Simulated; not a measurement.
# Cs2NaVCl6, r2SCAN: a self-consistent calculation at fixed positions

Program: an electronic-structure code (development build), plane waves with its own PAW datasets. The cell is strained, with displaced atoms. It was generated, and needn't be a real material.

## Input

Lengths are in Å, energies in eV and positions fractional. Keys for the starting density, mixing and convergence are left out.

```yaml
crystal:
  lattice:
    - [0.260832, 4.940843, 5.356976]
    - [5.506706, 0.134041, 5.483767]
    - [5.485309, 5.046237, 0.155438]
  atoms:
    - { symbol: Cs, position: [0.252873, 0.239495, 0.270986] }
    - { symbol: Cs, position: [0.762502, 0.756343, 0.739378] }
    - { symbol: Na, position: [0.481518, 0.508824, 0.508282] }
    - { symbol: V, position: [0.986272, 0.998537, 0.992115] }
    - { symbol: Cl, position: [0.230437, 0.771279, 0.756269] }
    - { symbol: Cl, position: [0.795995, 0.243185, 0.752152] }
    - { symbol: Cl, position: [0.770489, 0.233235, 0.22125] }
    - { symbol: Cl, position: [0.212608, 0.77631, 0.231139] }
    - { symbol: Cl, position: [0.755246, 0.787694, 0.223686] }
    - { symbol: Cl, position: [0.247458, 0.223315, 0.767039] }
kpoints:
  mp_grid: { grid: [3, 3, 3], shift: [0.0, 0.5, 0.5] }
magnetization:
  spin_polarized: false
scf:
  occupations: { method: fermi_dirac }
  lower_state_search: "off"
hamiltonian:
  pseudopotentials: { kind: paw }
  xc: r2scan
basis:
  ecutwfc: 500
```

## Result

- Free energy: -22297.3297 eV per cell, -2229.7330 eV per atom (its zero depends on the PAW datasets)
- Energy extrapolated to zero smearing: -22297.1539 eV per cell
- Valence electrons: 82
- k-points at the start of the run: 14
- Spin: not polarised

Electrons near each atom are the smooth valence density's integral over a sphere (radii in Å: Cs 1.40, Na 1.40, V 1.40, Cl 1.28). The spheres may overlap, only waves up to 11 Å⁻¹ are summed, and the values aren't ionic charges.

| Atom | Electrons |
|---|---|
| Cs 1 | 6.68 |
| Cs 2 | 6.68 |
| Na 3 | 8.22 |
| V 4 | 12.20 |
| Cl 5 | 6.25 |
| Cl 6 | 6.34 |
| Cl 7 | 6.23 |
| Cl 8 | 6.29 |
| Cl 9 | 6.26 |
| Cl 10 | 6.23 |

Long-wave Fourier components of the smooth valence density, as the integral over the cell of the density times exp(-iG·r), in electrons:

| h k l | d, Å | Re | Im |
|---|---|---|---|
| 1 1 1 | 6.209 | 8.39 | 1.38 |
| 0 1 0 | 5.993 | 8.98 | 0.35 |
| 0 0 1 | 5.985 | 5.63 | 1.18 |
| 1 0 0 | 5.819 | 8.37 | -0.16 |
| 0 1 1 | 5.356 | 18.1 | -0.77 |
| 1 1 0 | 5.337 | 18.0 | 1.26 |
| 1 0 1 | 4.923 | 18.3 | 3.57 |
| 1 2 1 | 3.884 | 16.6 | -0.17 |
| 1 1 2 | 3.711 | 16.2 | -0.46 |
| 1 0 -1 | 3.685 | 15.7 | 1.74 |
| 2 1 1 | 3.625 | 16.4 | 3.23 |
| 0 1 -1 | 3.612 | 16.2 | 0.74 |
| 1 -1 0 | 3.543 | 16.0 | 1.30 |
| 1 2 2 | 3.296 | 1.38 | 2.10 |

This state isn't known to be the ground state.
